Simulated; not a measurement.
# Fe4H4O8, RPBE: a self-consistent calculation at fixed positions

Program: an electronic-structure code (development build), plane waves with its own PAW datasets. The cell is a slab in vacuum. It was generated, and needn't be a real material.

## Input

Lengths are in Å, energies in eV and positions fractional. Keys for the starting density, mixing and convergence are left out.

```yaml
crystal:
  lattice:
    - [10.091831, 0.0, 0.0]
    - [-0.021076, -4.432854, 0.0]
    - [0.0, 0.0, 19.47498822]
  atoms:
    - { symbol: Fe, position: [0.183557, 0.955452, 0.48188472] }
    - { symbol: Fe, position: [0.406179, 0.447309, 0.52287891] }
    - { symbol: Fe, position: [0.718709, 0.547334, 0.55084098] }
    - { symbol: Fe, position: [0.869112, 0.042894, 0.45387269] }
    - { symbol: H, position: [0.950094, 0.606095, 0.51835764] }
    - { symbol: H, position: [0.634799, 0.090267, 0.48496378] }
    - { symbol: H, position: [0.405596, 0.881703, 0.44190023] }
    - { symbol: H, position: [0.175332, 0.399565, 0.55793496] }
    - { symbol: O, position: [0.859593, 0.276981, 0.53092666] }
    - { symbol: O, position: [0.731943, 0.787548, 0.47298312] }
    - { symbol: O, position: [0.315598, 0.204145, 0.46104646] }
    - { symbol: O, position: [0.261128, 0.728146, 0.54495505] }
    - { symbol: O, position: [0.999161, 0.808699, 0.51047618] }
    - { symbol: O, position: [0.590191, 0.324147, 0.49181168] }
    - { symbol: O, position: [0.44926, 0.697569, 0.43645726] }
    - { symbol: O, position: [0.130823, 0.193303, 0.56354274] }
kpoints:
  mp_grid: { grid: [2, 4, 1], shift: [0.5, 0.0, 0.0] }
magnetization:
  spin_polarized: false
scf:
  occupations: { method: methfessel_paxton, width: 0.0288 }
  lower_state_search: "off"
hamiltonian:
  pseudopotentials: { kind: paw }
  xc: rpbe
efield:
  axis: 3
  dipole_correction: true
  amplitude: 0.103
basis:
  ecutwfc: 420
```

## Result

- Free energy: -22543.2935 eV per cell, -1408.9558 eV per atom (its zero depends on the PAW datasets)
- Energy extrapolated to zero smearing: -22543.2942 eV per cell
- Valence electrons: 116
- k-points at the start of the run: 4
- Spin: not polarised

Electrons near each atom are the smooth valence density's integral over a sphere (radii in Å: Fe 1.40, H 0.66, O 0.95). The spheres may overlap, only waves up to 11 Å⁻¹ are summed, and the values aren't ionic charges.

| Atom | Electrons |
|---|---|
| Fe 1 | 16.45 |
| Fe 2 | 15.80 |
| Fe 3 | 15.81 |
| Fe 4 | 16.02 |
| H 5 | 0.91 |
| H 6 | 0.73 |
| H 7 | 1.17 |
| H 8 | 0.95 |
| O 9 | 5.56 |
| O 10 | 5.59 |
| O 11 | 5.61 |
| O 12 | 5.57 |
| O 13 | 5.73 |
| O 14 | 5.65 |
| O 15 | 5.72 |
| O 16 | 5.65 |

Long-wave Fourier components of the smooth valence density, as its integral over the cell times exp(-iG·r), in electrons:

| h k l | d, Å | Re | Im |
|---|---|---|---|
| 0 0 1 | 19.475 | -111 | 1.35 |
| 1 0 0 | 10.092 | 0.41 | -0.65 |
| 0 0 2 | 9.738 | 98.8 | -2.44 |
| 1 0 1 | 8.960 | -0.48 | 0.97 |
| 1 0 -1 | 8.960 | -0.31 | 0.71 |
| 1 0 2 | 7.007 | 0.53 | -1.28 |
| 1 0 -2 | 7.007 | 0.15 | -1.51 |
| 0 0 3 | 6.492 | -80.2 | 3.07 |
| 1 0 3 | 5.460 | -0.57 | 1.34 |
| 1 0 -3 | 5.460 | 0.13 | 3.31 |
| 2 0 0 | 5.046 | -21.0 | 12.5 |
| 2 0 1 | 4.885 | 25.6 | -15.7 |
| 2 0 -1 | 4.885 | 14.5 | -8.42 |
| 0 0 4 | 4.869 | 58.5 | -3.15 |

This state isn't known to be the ground state.
